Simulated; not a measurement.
# NBrH4, HSE06: a self-consistent calculation at fixed positions

Program: an electronic-structure code (development build), plane waves with its own PAW datasets. The cell is strained, with displaced atoms. It was generated, and needn't be a real material.

## Input

Lengths are in Å, energies in eV and positions fractional. Keys for the starting density, mixing and convergence are left out.

```yaml
crystal:
  lattice:
    - [4.130787, -0.001355, -0.079271]
    - [-0.001355, 4.098808, 0.007076]
    - [-0.079271, 0.007076, 4.033268]
  atoms:
    - { symbol: "N", position: [0.987, 0.01951, 0.00142] }
    - { symbol: Br, position: [0.497156, 0.490015, 0.492985] }
    - { symbol: H, position: [0.141723, 0.164173, 0.139396] }
    - { symbol: H, position: [0.156252, 0.867912, 0.850498] }
    - { symbol: H, position: [0.846934, 0.854656, 0.153263] }
    - { symbol: H, position: [0.848075, 0.144236, 0.847578] }
kpoints:
  mp_grid: { grid: [3, 3, 3], shift: [0, 0, 0] }
magnetization:
  spin_polarized: false
scf:
  occupations: { method: fermi_dirac }
hamiltonian:
  pseudopotentials: { kind: paw }
  xc: hse06
basis:
  ecutwfc: 420
```

## Result

The hybrid ran on the mesh above. Its free energy and density were then corrected to a 4×5×5 mesh, by adding the change that a PBE run showed between the two meshes.

- Free energy: -3235.5161 eV per cell, -539.2527 eV per atom (its zero depends on the PAW datasets)
- Valence electrons: 16
- k-points at the start of the run: 14
- Spin: not polarised

Electrons near each atom are the smooth valence density's integral over a sphere (radii in Å: N 1.02, Br 1.40, H 0.66). The spheres may overlap, only waves up to 11 Å⁻¹ are summed, and the values aren't ionic charges.

| Atom | Electrons |
|---|---|
| N 1 | 5.58 |
| Br 2 | 6.11 |
| H 3 | 0.93 |
| H 4 | 0.75 |
| H 5 | 0.81 |
| H 6 | 1.03 |

Long-wave Fourier components of the smooth valence density, as its integral over the cell times exp(-iG·r), in electrons:

| h k l | d, Å | Re | Im |
|---|---|---|---|
| 1 0 0 | 4.128 | 1.12 | 0.27 |
| 0 1 0 | 4.099 | 1.17 | -0.87 |
| 0 0 1 | 4.031 | 1.21 | -0.21 |
| 1 0 -1 | 2.942 | 6.91 | 0.22 |
| 1 -1 0 | 2.909 | 6.79 | 0.66 |
| 1 1 0 | 2.908 | 6.79 | 0.03 |
| 0 1 1 | 2.879 | 6.73 | -0.15 |
| 0 1 -1 | 2.869 | 6.68 | -0.47 |
| 1 0 1 | 2.830 | 6.58 | 0.37 |
| 1 -1 -1 | 2.393 | 1.50 | 1.59 |
| 1 1 -1 | 2.387 | 1.53 | -1.08 |
| 1 1 1 | 2.331 | 1.67 | 0.48 |
| 1 -1 1 | 2.326 | 1.67 | -0.21 |
| 2 0 0 | 2.064 | 2.75 | 0.39 |

This state isn't known to be the ground state.
